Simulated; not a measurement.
# NiO, PBE0: a self-consistent calculation at fixed positions

Program: an electronic-structure code (development build), plane waves with its own PAW datasets. The cell matches entry 1010093 of the Crystallography Open Database, at 1.056 times its volume per atom.

## Input

Lengths are in Å, energies in eV and positions fractional. Keys for the starting density, mixing and convergence are left out.

```yaml
crystal:
  lattice:
    - [0.0, 2.122677, 2.122677]
    - [2.122677, 0.0, 2.122677]
    - [2.122677, 2.122677, 0.0]
  atoms:
    - { symbol: Ni, position: [0.0, 0.0, 0.0], spin: 2.0 }
    - { symbol: O, position: [0.5, 0.5, 0.5] }
kpoints:
  mp_grid: { grid: [7, 7, 7], shift: [0, 0, 0] }
magnetization:
  spin_polarized: true
scf:
  occupations: { method: fermi_dirac }
hamiltonian:
  pseudopotentials: { kind: paw }
  xc: pbe0
basis:
  ecutwfc: 420
```

## Result

- Free energy: -6405.4187 eV per cell, -3202.7093 eV per atom (its zero depends on the PAW datasets)
- Energy extrapolated to zero smearing: -6405.4187 eV per cell
- Valence electrons: 24
- k-points at the start of the run: 20
- Spin: collinear
- Total spin moment of the cell: about 2.0 μB

Electrons near each atom are the smooth valence density's integral over a sphere (radii in Å: Ni 1.38, O 0.95). The spheres may overlap, only waves up to 11 Å⁻¹ are summed, and the values aren't ionic charges. The spin moments are the program's own, from other spheres that don't overlap.

| Atom | Electrons | Spin moment, μB |
|---|---|---|
| Ni 1 | 17.37 | 1.74 |
| O 2 | 5.72 | 0.23 |

Long-wave Fourier components of the smooth valence density, as its integral over the cell times exp(-iG·r), in electrons:

| h k l | d, Å | Re | Im |
|---|---|---|---|
| 0 0 1 | 2.451 | 8.25 | 0.00 |
| 0 1 0 | 2.451 | 8.25 | 0.00 |
| 1 0 0 | 2.451 | 8.25 | 0.00 |
| 1 1 1 | 2.451 | 8.25 | 0.00 |
| 0 1 1 | 2.123 | 14.2 | 0.00 |
| 1 0 1 | 2.123 | 14.2 | 0.00 |
| 1 1 0 | 2.123 | 14.2 | 0.00 |
| 0 1 -1 | 1.501 | 9.69 | 0.00 |
| 1 0 -1 | 1.501 | 9.69 | 0.00 |
| 1 1 2 | 1.501 | 9.69 | 0.00 |
| 1 2 1 | 1.501 | 9.69 | 0.00 |
| 1 -1 0 | 1.501 | 9.69 | 0.00 |
| 2 1 1 | 1.501 | 9.69 | 0.00 |
| 0 1 2 | 1.280 | 5.15 | 0.00 |

This state isn't known to be the ground state.
